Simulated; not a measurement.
# PbTi3Br, PBEsol +U with spin-orbit coupling: a self-consistent calculation at fixed positions

Program: an electronic-structure code (development build), plane waves with its own PAW datasets. The cell is a known structure type with other elements put in, then strained and with its atoms displaced. It was generated, and needn't be a real material.

## Input

Lengths are in Å, energies in eV and positions fractional. Keys for the starting density, mixing and convergence are left out.

```yaml
crystal:
  lattice:
    - [4.709346, 0.08369, 0.091276]
    - [0.08369, 4.783491, -0.111663]
    - [0.091276, -0.111663, 4.756712]
  atoms:
    - { symbol: Pb, position: [0.502966, 0.489125, 0.492877] }
    - { symbol: Ti, position: [0.491999, 0.02019, 0.031773], spin: 1, spin_axis: [0.99965, 0.01776, 0.01938] }
    - { symbol: Ti, position: [0.995291, 0.513812, 0.989453], spin: 1, spin_axis: [0.99965, 0.01776, 0.01938] }
    - { symbol: Ti, position: [0.982189, 0.952655, 0.492146], spin: 1, spin_axis: [0.99965, 0.01776, 0.01938] }
    - { symbol: Br, position: [0.024284, 0.974287, 0.997725] }
kpoints:
  mp_grid: { grid: [4, 4, 4], shift: [0.5, 0.0, 0.5] }
magnetization:
  noncollinear: true
  spin_orbit: true
scf:
  occupations: { method: fermi_dirac }
hamiltonian:
  pseudopotentials: { kind: paw_fr }
  xc: pbesol
  hubbard:
    projectors: all-electron-ortho-atomic
    sites: [{ species: Ti, l: d, u_eff: 4.62 }]
basis:
  ecutwfc: 420
```

## Result

- Free energy: -21939.5044 eV per cell, -4387.9009 eV per atom (its zero depends on the PAW datasets)
- Energy extrapolated to zero smearing: -21939.4894 eV per cell
- Valence electrons: 57
- k-points at the start of the run: 64
- Spin: spinor wavefunctions
- Total spin moment of the cell: about (-0.2, 3.1, 0.3) μB

Electrons near each atom are the smooth valence density's integral over a sphere (radii in Å: Pb 1.40, Ti 1.40, Br 1.40). The spheres may overlap, only waves up to 11 Å⁻¹ are summed, and the values aren't ionic charges. The spin moments are the program's own, under a smooth weight round each atom that overlaps its neighbours', so an atom can show some of a neighbour's spin and they needn't add up to the total.

| Atom | Electrons | Spin moment (x, y, z), μB |
|---|---|---|
| Pb 1 | 12.18 | 0.00, 0.00, 0.00 |
| Ti 2 | 10.99 | -0.13, 1.58, 0.15 |
| Ti 3 | 10.92 | 0.08, -1.29, -0.12 |
| Ti 4 | 11.01 | -0.12, 1.75, 0.20 |
| Br 5 | 6.92 | -0.01, 0.08, 0.01 |

Eigenvalues of the Hubbard occupation matrices (spin and orbital together):

- Ti 2 3d: 0.03 0.05 0.05 0.08 0.12 0.15 0.21 0.35 0.92 0.95
- Ti 3 3d: 0.05 0.07 0.08 0.09 0.10 0.17 0.18 0.20 0.94 0.95
- Ti 4 3d: 0.02 0.03 0.05 0.06 0.09 0.12 0.16 0.74 0.89 0.92

Long-wave Fourier components of the smooth valence density, as its integral over the cell times exp(-iG·r), in electrons:

| h k l | d, Å | Re | Im |
|---|---|---|---|
| 0 1 0 | 4.777 | 3.20 | 2.51 |
| 0 0 1 | 4.750 | 3.31 | -2.17 |
| 1 0 0 | 4.704 | 3.47 | 0.34 |
| 0 1 -1 | 3.452 | 4.31 | 0.56 |
| 1 1 0 | 3.415 | 3.43 | 4.80 |
| 1 0 1 | 3.411 | 4.02 | 0.38 |
| 1 -1 0 | 3.292 | 3.65 | -5.56 |
| 0 1 1 | 3.291 | 3.62 | -3.55 |
| 1 0 -1 | 3.278 | 3.78 | -3.80 |
| 1 -1 1 | 2.786 | -25.1 | -0.66 |
| 1 1 -1 | 2.780 | -24.6 | -2.50 |
| 1 1 1 | 2.766 | -24.0 | -1.85 |
| 1 -1 -1 | 2.632 | -23.3 | -1.13 |
| 0 2 0 | 2.389 | 23.6 | 2.20 |

This state isn't known to be the ground state.
